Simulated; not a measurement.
# O2Si4Bi4, PBE: a self-consistent calculation at fixed positions

Program: an electronic-structure code (development build), plane waves with its own PAW datasets. The cell is a known structure type with other elements put in, then strained and with its atoms displaced. It was generated, and needn't be a real material.

## Input

Lengths are in Å, energies in eV and positions fractional. Keys for the starting density, mixing and convergence are left out.

```yaml
crystal:
  lattice:
    - [5.827682, 3.430305, 0.068821]
    - [5.786053, -3.362753, 0.019999]
    - [-0.048431, -0.043199, -6.163603]
  atoms:
    - { symbol: O, position: [0.213297, 0.762377, 0.770736] }
    - { symbol: O, position: [0.791642, 0.211746, 0.247164] }
    - { symbol: Si, position: [0.34493, 0.011488, 0.69877] }
    - { symbol: Si, position: [0.676774, 0.977598, 0.187104] }
    - { symbol: Si, position: [0.000106, 0.660925, 0.714697] }
    - { symbol: Si, position: [0.014329, 0.318894, 0.188539] }
    - { symbol: Bi, position: [0.337541, 0.074685, 0.35869] }
    - { symbol: Bi, position: [0.650985, 0.899108, 0.853976] }
    - { symbol: Bi, position: [0.874648, 0.667757, 0.370318] }
    - { symbol: Bi, position: [0.077637, 0.351088, 0.850518] }
kpoints:
  mp_grid: { grid: [3, 3, 3], shift: [0.0, 0.0, 0.5] }
magnetization:
  spin_polarized: false
scf:
  occupations: { method: cold, width: 0.1308 }
  lower_state_search: "off"
hamiltonian:
  pseudopotentials: { kind: paw }
  xc: pbe
basis:
  ecutwfc: 420
```

## Result

- Free energy: -53239.7928 eV per cell, -5323.9793 eV per atom (its zero depends on the PAW datasets)
- Energy extrapolated to zero smearing: -53239.7915 eV per cell
- Valence electrons: 88
- k-points at the start of the run: 14
- Spin: not polarised

Electrons near each atom are the smooth valence density's integral over a sphere (radii in Å: O 0.95, Si 1.40, Bi 1.40). The spheres may overlap, only waves up to 11 Å⁻¹ are summed, and the values aren't ionic charges.

| Atom | Electrons |
|---|---|
| O 1 | 5.51 |
| O 2 | 5.51 |
| Si 3 | 4.69 |
| Si 4 | 4.47 |
| Si 5 | 4.79 |
| Si 6 | 4.35 |
| Bi 7 | 13.64 |
| Bi 8 | 13.84 |
| Bi 9 | 13.63 |
| Bi 10 | 13.78 |

Long-wave Fourier components of the smooth valence density, as its integral over the cell times exp(-iG·r), in electrons:

| h k l | d, Å | Re | Im |
|---|---|---|---|
| 0 0 1 | 6.163 | -0.02 | 1.39 |
| 1 0 0 | 5.893 | 11.4 | 2.34 |
| 0 1 0 | 5.833 | 12.1 | 2.72 |
| 1 1 0 | 5.806 | -40.0 | -3.93 |
| 1 0 -1 | 4.302 | -8.30 | 2.20 |
| 1 1 -1 | 4.259 | 3.89 | 2.71 |
| 0 1 1 | 4.245 | -9.14 | -7.64 |
| 0 1 -1 | 4.227 | 7.59 | -1.93 |
| 1 0 1 | 4.217 | 9.53 | 4.56 |
| 1 1 1 | 4.194 | -0.78 | -0.51 |
| 1 -1 0 | 3.396 | -10.6 | 1.31 |
| 2 1 0 | 3.380 | -13.5 | -3.36 |
| 1 2 0 | 3.346 | -16.1 | -3.42 |
| 0 0 2 | 3.081 | -19.2 | 30.0 |

This state isn't known to be the ground state.
